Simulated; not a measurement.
# Y2Ge2Cd2, a composed functional: a self-consistent calculation at fixed positions

Program: an electronic-structure code (development build), plane waves with its own PAW datasets. The cell is a known structure type with other elements put in, at an estimated volume. It was generated, and needn't be a real material.

## Input

Lengths are in Å, energies in eV and positions fractional. Keys for the starting density, mixing and convergence are left out.

```yaml
crystal:
  lattice:
    - [4.220512, 0.0, 0.0]
    - [2.110256, -5.439234, 0.0]
    - [0.0, 0.0, -6.006707]
  atoms:
    - { symbol: "Y", position: [0.3099, 0.3802, 0.75] }
    - { symbol: "Y", position: [0.6901, 0.6198, 0.25] }
    - { symbol: Ge, position: [0.6058, 0.7884, 0.75] }
    - { symbol: Ge, position: [0.3942, 0.2116, 0.25] }
    - { symbol: Cd, position: [0.0, 0.0, 0.0] }
    - { symbol: Cd, position: [0.0, 0.0, 0.5] }
kpoints:
  mp_grid: { grid: [5, 4, 3], shift: [0.5, 0.0, 0.0] }
magnetization:
  spin_polarized: false
scf:
  occupations: { method: fermi_dirac }
  lower_state_search: "off"
hamiltonian:
  pseudopotentials: { kind: paw }
  xc: { exchange: slater, correlation: vwn5 }
basis:
  ecutwfc: 420
```

## Result

- Free energy: -32164.1753 eV per cell, -5360.6959 eV per atom (its zero depends on the PAW datasets)
- Energy extrapolated to zero smearing: -32164.1225 eV per cell
- Valence electrons: 90
- k-points at the start of the run: 22
- Spin: not polarised

Electrons near each atom are the smooth valence density's integral over a sphere (radii in Å: Y 1.40, Ge 1.40, Cd 1.40). The spheres may overlap, only waves up to 11 Å⁻¹ are summed, and the values aren't ionic charges.

| Atom | Electrons |
|---|---|
| Y 1 | 8.83 |
| Y 2 | 8.83 |
| Ge 3 | 12.94 |
| Ge 4 | 12.94 |
| Cd 5 | 18.81 |
| Cd 6 | 18.81 |

Long-wave Fourier components of the smooth valence density, as its integral over the cell times exp(-iG·r), in electrons:

| h k l | d, Å | Re | Im |
|---|---|---|---|
| 0 1 0 | 5.439 | 28.5 | 0.00 |
| 0 1 1 | 4.032 | -12.2 | 0.00 |
| 0 1 -1 | 4.032 | 12.2 | 0.00 |
| 1 0 0 | 3.935 | 8.83 | 0.00 |
| 1 1 0 | 3.935 | 8.83 | 0.00 |
| 1 0 1 | 3.291 | -1.94 | 0.00 |
| 1 0 -1 | 3.291 | 1.94 | 0.00 |
| 1 1 1 | 3.291 | 1.94 | 0.00 |
| 1 1 -1 | 3.291 | -1.94 | 0.00 |
| 0 0 2 | 3.003 | -2.80 | 0.00 |
| 1 2 0 | 2.750 | 41.2 | 0.00 |
| 1 -1 0 | 2.750 | 41.3 | 0.00 |
| 0 2 0 | 2.720 | 9.45 | 0.00 |
| 0 1 2 | 2.629 | 26.5 | 0.00 |

This state isn't known to be the ground state.
